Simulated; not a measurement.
# Ba3MgTa2O9, a composed functional: a self-consistent calculation at fixed positions

Program: an electronic-structure code (development build), plane waves with its own PAW datasets. The cell matches entry 4000400 of the Crystallography Open Database, at 1.027 times its volume per atom.

## Input

Lengths are in Å, energies in eV and positions fractional. Keys for the starting density, mixing and convergence are left out.

```yaml
crystal:
  lattice:
    - [5.82545, 0.0, 0.0]
    - [-2.91272, 5.044987, 0.0]
    - [0.0, 0.0, 7.157156]
  atoms:
    - { symbol: Ba, position: [0.33333, 0.66667, 0.665] }
    - { symbol: Ba, position: [0.66667, 0.33333, 0.335] }
    - { symbol: Ba, position: [0.0, 0.0, 0.0] }
    - { symbol: Mg, position: [0.0, 0.0, 0.5] }
    - { symbol: Ta, position: [0.33333, 0.66667, 0.1776] }
    - { symbol: Ta, position: [0.66667, 0.33333, 0.8224] }
    - { symbol: O, position: [0.5, 0.0, 0.0] }
    - { symbol: O, position: [0.0, 0.5, 0.0] }
    - { symbol: O, position: [0.5, 0.5, 0.0] }
    - { symbol: O, position: [0.17082, 0.34164, 0.32515] }
    - { symbol: O, position: [0.65836, 0.82918, 0.32515] }
    - { symbol: O, position: [0.17082, 0.82918, 0.32515] }
    - { symbol: O, position: [0.34164, 0.17082, 0.67485] }
    - { symbol: O, position: [0.82918, 0.65836, 0.67485] }
    - { symbol: O, position: [0.82918, 0.17082, 0.67485] }
kpoints:
  mp_grid: { grid: [4, 4, 3], shift: [0.0, 0.0, 0.5] }
magnetization:
  spin_polarized: false
scf:
  occupations: { method: fermi_dirac }
  lower_state_search: "off"
hamiltonian:
  pseudopotentials: { kind: paw }
  xc:
    exchange: { pbe: { weight: 1.0, kappa: 1.262, mu: 0.1604 } }
    correlation: lyp
basis:
  ecutwfc: 420
```

## Result

- Free energy: -44366.8213 eV per cell, -2957.7881 eV per atom (its zero depends on the PAW datasets)
- Energy extrapolated to zero smearing: -44366.8213 eV per cell
- Valence electrons: 120
- k-points at the start of the run: 9
- Spin: not polarised

Electrons near each atom are the smooth valence density's integral over a sphere (radii in Å: Ba 1.40, Mg 1.40, Ta 1.40, O 0.95). The spheres may overlap, only waves up to 11 Å⁻¹ are summed, and the values aren't ionic charges.

| Atom | Electrons |
|---|---|
| Ba 1 | 7.39 |
| Ba 2 | 7.39 |
| Ba 3 | 7.39 |
| Mg 4 | 9.44 |
| Ta 5 | 11.77 |
| Ta 6 | 11.77 |
| O 7 | 5.73 |
| O 8 | 5.73 |
| O 9 | 5.73 |
| O 10 | 5.73 |
| O 11 | 5.73 |
| O 12 | 5.73 |
| O 13 | 5.73 |
| O 14 | 5.73 |
| O 15 | 5.73 |

Long-wave Fourier components of the smooth valence density, as its integral over the cell times exp(-iG·r), in electrons:

| h k l | d, Å | Re | Im |
|---|---|---|---|
| 0 0 1 | 7.157 | 2.03 | 0.00 |
| 0 1 0 | 5.045 | -2.14 | 0.00 |
| 1 0 0 | 5.045 | -2.14 | 0.00 |
| 1 -1 0 | 5.045 | -2.14 | 0.00 |
| 0 1 1 | 4.123 | 3.07 | 0.00 |
| 0 1 -1 | 4.123 | -24.6 | 0.00 |
| 1 0 1 | 4.123 | -24.6 | 0.00 |
| 1 0 -1 | 4.123 | 3.07 | 0.00 |
| 1 -1 1 | 4.123 | 3.07 | 0.00 |
| 1 -1 -1 | 4.123 | -24.6 | 0.00 |
| 0 0 2 | 3.579 | -4.29 | 0.00 |
| 0 1 2 | 2.919 | 15.8 | 0.00 |
| 0 1 -2 | 2.919 | 2.33 | 0.00 |
| 1 0 2 | 2.919 | 2.33 | 0.00 |

This state isn't known to be the ground state.
